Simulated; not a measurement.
# P3AsSr4Ag4, PBEsol: a self-consistent calculation at fixed positions

Program: an electronic-structure code (development build), plane waves with its own PAW datasets. The cell is a crystal's, with a point defect. It was generated, and needn't be a real material.

## Input

Lengths are in Å, energies in eV and positions fractional. Keys for the starting density, mixing and convergence are left out.

```yaml
crystal:
  lattice:
    - [6.642404, 3.846617, 0.104612]
    - [-2.251321, 3.911026, 0.058498]
    - [0.043038, 0.150936, 8.110617]
  atoms:
    - { symbol: P, position: [0.155409, 0.500119, 0.236677] }
    - { symbol: As, position: [0.69554, 0.979297, 0.266993] }
    - { symbol: P, position: [0.326581, 0.011598, 0.720395] }
    - { symbol: P, position: [0.849167, 0.470499, 0.763327] }
    - { symbol: Sr, position: [0.986747, 0.997033, 0.996278] }
    - { symbol: Sr, position: [0.501807, 0.535576, 0.984969] }
    - { symbol: Sr, position: [0.003436, 0.999376, 0.514924] }
    - { symbol: Sr, position: [0.497384, 0.481649, 0.490843] }
    - { symbol: Ag, position: [0.14838, 0.510353, 0.728407] }
    - { symbol: Ag, position: [0.669988, 0.945191, 0.7325] }
    - { symbol: Ag, position: [0.326691, 0.999647, 0.246458] }
    - { symbol: Ag, position: [0.870647, 0.568006, 0.23527] }
kpoints:
  mp_grid: { grid: [3, 4, 3], shift: [0.5, 0.0, 0.5] }
magnetization:
  spin_polarized: false
scf:
  occupations: { method: fermi_dirac }
  lower_state_search: "off"
hamiltonian:
  pseudopotentials: { kind: paw }
  xc: pbesol
basis:
  ecutwfc: 420
```

## Result

- Free energy: -51098.8265 eV per cell, -4258.2355 eV per atom (its zero depends on the PAW datasets)
- Energy extrapolated to zero smearing: -51098.8198 eV per cell
- Valence electrons: 146
- k-points at the start of the run: 19
- Spin: not polarised

Electrons near each atom are the smooth valence density's integral over a sphere (radii in Å: P 1.39, As 1.40, Sr 1.40, Ag 1.40). The spheres may overlap, only waves up to 11 Å⁻¹ are summed, and the values aren't ionic charges.

| Atom | Electrons |
|---|---|
| P 1 | 4.67 |
| As 2 | 14.22 |
| P 3 | 4.42 |
| P 4 | 4.59 |
| Sr 5 | 8.10 |
| Sr 6 | 8.01 |
| Sr 7 | 8.10 |
| Sr 8 | 8.05 |
| Ag 9 | 18.26 |
| Ag 10 | 18.13 |
| Ag 11 | 18.09 |
| Ag 12 | 18.47 |

Long-wave Fourier components of the smooth valence density, as its integral over the cell times exp(-iG·r), in electrons:

| h k l | d, Å | Re | Im |
|---|---|---|---|
| 0 0 1 | 8.106 | -3.92 | -8.59 |
| 1 0 0 | 7.674 | 4.25 | 8.23 |
| 1 0 1 | 5.651 | 7.16 | 2.89 |
| 1 0 -1 | 5.498 | -3.79 | -0.26 |
| 0 1 0 | 4.511 | 9.93 | 14.5 |
| 0 0 2 | 4.053 | -54.3 | -8.27 |
| 0 1 1 | 3.987 | -0.27 | -8.62 |
| 0 1 -1 | 3.899 | -4.83 | 12.3 |
| 1 1 0 | 3.893 | -25.4 | 11.2 |
| 1 -1 0 | 3.886 | -6.93 | 8.97 |
| 2 0 0 | 3.837 | -10.2 | -3.95 |
| 1 0 2 | 3.625 | -5.31 | -11.8 |
| 1 1 1 | 3.560 | -20.8 | 0.94 |
| 1 0 -2 | 3.544 | 0.37 | -1.55 |

This state isn't known to be the ground state.
